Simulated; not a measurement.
# O2Y2S, a composed functional: a self-consistent calculation at fixed positions

Program: an electronic-structure code (development build), plane waves with its own PAW datasets. The cell is a known structure type with other elements put in, then strained and with its atoms displaced. It was generated, and needn't be a real material.

## Input

Lengths are in Å, energies in eV and positions fractional. Keys for the starting density, mixing and convergence are left out.

```yaml
crystal:
  lattice:
    - [1.930667, 3.432482, -0.032273]
    - [-1.830902, 3.374883, -0.032368]
    - [0.000164, -0.064415, 6.945124]
  atoms:
    - { symbol: O, position: [0.672643, 0.639376, 0.627245] }
    - { symbol: O, position: [0.351903, 0.288724, 0.374766] }
    - { symbol: "Y", position: [0.669813, 0.676953, 0.295658] }
    - { symbol: "Y", position: [0.358367, 0.310154, 0.721838] }
    - { symbol: S, position: [0.972182, 0.000741, 0.002842] }
kpoints:
  mp_grid: { grid: [5, 6, 3], shift: [0.5, 0.5, 0.5] }
magnetization:
  spin_polarized: false
scf:
  occupations: { method: fermi_dirac }
  lower_state_search: "off"
hamiltonian:
  pseudopotentials: { kind: paw }
  xc: { exchange: b88, correlation: none }
basis:
  ecutwfc: 420
```

## Result

- Free energy: -9639.1877 eV per cell, -1927.8375 eV per atom (its zero depends on the PAW datasets)
- Energy extrapolated to zero smearing: -9639.1877 eV per cell
- Valence electrons: 40
- k-points at the start of the run: 45
- Spin: not polarised

Electrons near each atom are the smooth valence density's integral over a sphere (radii in Å: O 0.95, Y 1.40, S 1.32). The spheres may overlap, only waves up to 11 Å⁻¹ are summed, and the values aren't ionic charges.

| Atom | Electrons |
|---|---|
| O 1 | 5.72 |
| O 2 | 5.74 |
| Y 3 | 8.97 |
| Y 4 | 8.84 |
| S 5 | 5.41 |

Long-wave Fourier components of the smooth valence density, as the integral over the cell of the density times exp(-iG·r), in electrons:

| h k l | d, Å | Re | Im |
|---|---|---|---|
| 0 0 1 | 6.944 | -7.00 | 0.18 |
| 0 0 2 | 3.472 | -7.55 | 1.09 |
| 1 1 0 | 3.402 | -8.17 | 0.09 |
| 1 0 0 | 3.334 | -8.64 | 1.57 |
| 0 1 0 | 3.250 | -5.88 | -1.20 |
| 1 1 -1 | 3.078 | 10.8 | 0.25 |
| 1 1 1 | 3.033 | 4.28 | 2.52 |
| 1 0 -1 | 3.016 | 4.58 | 0.13 |
| 1 0 1 | 2.995 | 10.3 | -0.79 |
| 0 1 -1 | 2.954 | 2.96 | 1.25 |
| 0 1 1 | 2.933 | 9.85 | -0.81 |
| 1 1 -2 | 2.453 | 9.10 | 1.49 |
| 1 0 -2 | 2.415 | 2.14 | 0.91 |
| 1 1 2 | 2.408 | 1.85 | -1.71 |

This state isn't known to be the ground state.
